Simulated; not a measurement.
# Sr2NBr, ωPBEh: a self-consistent calculation at fixed positions

Program: an electronic-structure code (development build), plane waves with its own PAW datasets. The cell is strained, with displaced atoms. It was generated, and needn't be a real material.

## Input

Lengths are in Å, energies in eV and positions fractional. Keys for the starting density, mixing and convergence are left out.

```yaml
crystal:
  lattice:
    - [4.003227, -0.017582, 0.005649]
    - [-2.01684, 3.480763, -0.009884]
    - [0.020608, -2.329734, 7.48618]
  atoms:
    - { symbol: Sr, position: [0.222743, 0.46107, 0.674809] }
    - { symbol: Sr, position: [0.711005, 0.47501, 0.261032] }
    - { symbol: "N", position: [0.383219, 0.936313, 0.518229] }
    - { symbol: Br, position: [0.962943, 0.96064, 0.001269] }
kpoints:
  mp_grid: { grid: [3, 3, 2], shift: [0, 0, 0] }
magnetization:
  spin_polarized: false
scf:
  occupations: { method: fermi_dirac }
hamiltonian:
  pseudopotentials: { kind: paw }
  xc: wpbeh
basis:
  ecutwfc: 420
```

## Result

The hybrid ran on the mesh above. Its free energy and density were then corrected to a 5×5×3 mesh, by adding the change that a PBE run showed between the two meshes.

- Free energy: -10264.7163 eV per cell, -2566.1791 eV per atom (its zero depends on the PAW datasets)
- Valence electrons: 32
- k-points at the start of the run: 10
- Spin: not polarised

Electrons near each atom are the smooth valence density's integral over a sphere (radii in Å: Sr 1.40, N 1.02, Br 1.40). The spheres may overlap, only waves up to 11 Å⁻¹ are summed, and the values aren't ionic charges.

| Atom | Electrons |
|---|---|
| Sr 1 | 8.14 |
| Sr 2 | 8.02 |
| N 3 | 4.61 |
| Br 4 | 6.19 |

Long-wave Fourier components of the smooth valence density, as the integral over the cell of the density times exp(-iG·r), in electrons:

| h k l | d, Å | Re | Im |
|---|---|---|---|
| 0 0 1 | 7.481 | -3.45 | -0.35 |
| 0 0 2 | 3.741 | -0.99 | -4.96 |
| 1 -1 0 | 3.438 | 0.68 | -1.34 |
| 0 1 -1 | 3.433 | 2.39 | -1.05 |
| 1 0 0 | 3.415 | 0.14 | -1.99 |
| 1 -1 1 | 3.329 | -2.79 | -1.37 |
| 0 1 0 | 3.313 | -3.28 | 0.26 |
| 1 0 -1 | 3.302 | -4.01 | 3.65 |
| 0 1 -2 | 2.958 | 13.5 | 1.23 |
| 1 -1 -1 | 2.952 | 14.4 | -0.14 |
| 1 0 1 | 2.942 | 13.7 | 6.19 |
| 1 -1 2 | 2.757 | 2.62 | 1.01 |
| 0 1 1 | 2.741 | 1.61 | 0.61 |
| 1 0 -2 | 2.737 | 4.89 | -2.79 |

This state isn't known to be the ground state.
